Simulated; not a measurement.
# O8Na6Sb2, PBE: a self-consistent calculation at fixed positions

Program: an electronic-structure code (development build), plane waves with its own PAW datasets. The cell is strained, with displaced atoms. It was generated, and needn't be a real material.

## Input

Lengths are in Å, energies in eV and positions fractional. Keys for the starting density, mixing and convergence are left out.

```yaml
crystal:
  lattice:
    - [5.940059, -0.002196, -0.044824]
    - [-0.002499, 6.678903, -0.043484]
    - [-1.884227, -0.033013, 5.186374]
  atoms:
    - { symbol: O, position: [0.228333, 0.329994, 0.442963] }
    - { symbol: O, position: [0.772667, 0.355281, 0.046205] }
    - { symbol: O, position: [0.797564, 0.623871, 0.545086] }
    - { symbol: O, position: [0.213454, 0.645866, 0.032738] }
    - { symbol: Na, position: [0.5319, 0.380042, 0.268252] }
    - { symbol: Na, position: [0.456264, 0.674478, 0.726333] }
    - { symbol: Sb, position: [0.020856, 0.175497, 0.254308] }
    - { symbol: Sb, position: [0.015956, 0.880515, 0.749447] }
    - { symbol: O, position: [0.160459, 0.125454, 0.959721] }
    - { symbol: O, position: [0.789206, 0.136621, 0.492656] }
    - { symbol: O, position: [0.822207, 0.914991, 0.98353] }
    - { symbol: O, position: [0.18295, 0.943834, 0.505038] }
    - { symbol: Na, position: [0.510832, 0.870227, 0.311325] }
    - { symbol: Na, position: [0.493783, 0.113568, 0.757494] }
    - { symbol: Na, position: [0.945574, 0.591545, 0.223963] }
    - { symbol: Na, position: [0.940833, 0.354932, 0.717872] }
kpoints:
  mp_grid: { grid: [3, 3, 4], shift: [0.0, 0.0, 0.5] }
magnetization:
  spin_polarized: false
scf:
  occupations: { method: fermi_dirac }
  lower_state_search: "off"
hamiltonian:
  pseudopotentials: { kind: paw }
  xc: pbe
basis:
  ecutwfc: 420
```

## Result

- Free energy: -26427.5224 eV per cell, -1651.7202 eV per atom (its zero depends on the PAW datasets)
- Energy extrapolated to zero smearing: -26427.5221 eV per cell
- Valence electrons: 132
- k-points at the start of the run: 18
- Spin: not polarised

Electrons near each atom are the smooth valence density's integral over a sphere (radii in Å: O 0.95, Na 1.40, Sb 1.40). The spheres may overlap, only waves up to 11 Å⁻¹ are summed, and the values aren't ionic charges.

| Atom | Electrons |
|---|---|
| O 1 | 5.94 |
| O 2 | 5.74 |
| O 3 | 5.60 |
| O 4 | 5.52 |
| Na 5 | 8.51 |
| Na 6 | 8.27 |
| Sb 7 | 14.31 |
| Sb 8 | 13.42 |
| O 9 | 5.73 |
| O 10 | 5.66 |
| O 11 | 5.65 |
| O 12 | 5.75 |
| Na 13 | 8.38 |
| Na 14 | 8.49 |
| Na 15 | 8.87 |
| Na 16 | 9.05 |

Long-wave Fourier components of the smooth valence density, as the integral over the cell of the density times exp(-iG·r), in electrons:

| h k l | d, Å | Re | Im |
|---|---|---|---|
| 0 1 0 | 6.678 | 9.51 | -7.00 |
| 1 0 0 | 5.568 | 21.7 | 3.12 |
| 0 0 1 | 5.172 | -5.16 | -0.81 |
| 1 0 -1 | 4.691 | 3.28 | -0.40 |
| 1 -1 0 | 4.287 | 1.96 | -0.64 |
| 1 1 0 | 4.266 | 7.19 | -12.6 |
| 0 1 -1 | 4.115 | 9.91 | -8.90 |
| 0 1 1 | 4.063 | -12.5 | 12.0 |
| 1 1 -1 | 3.852 | 10.8 | 0.95 |
| 1 -1 -1 | 3.825 | -8.76 | 0.39 |
| 0 2 0 | 3.339 | -6.73 | 0.54 |
| 1 0 1 | 3.264 | 6.55 | 0.20 |
| 1 -1 1 | 2.946 | 2.57 | -2.27 |
| 1 1 1 | 2.920 | 0.91 | 11.2 |

This state isn't known to be the ground state.
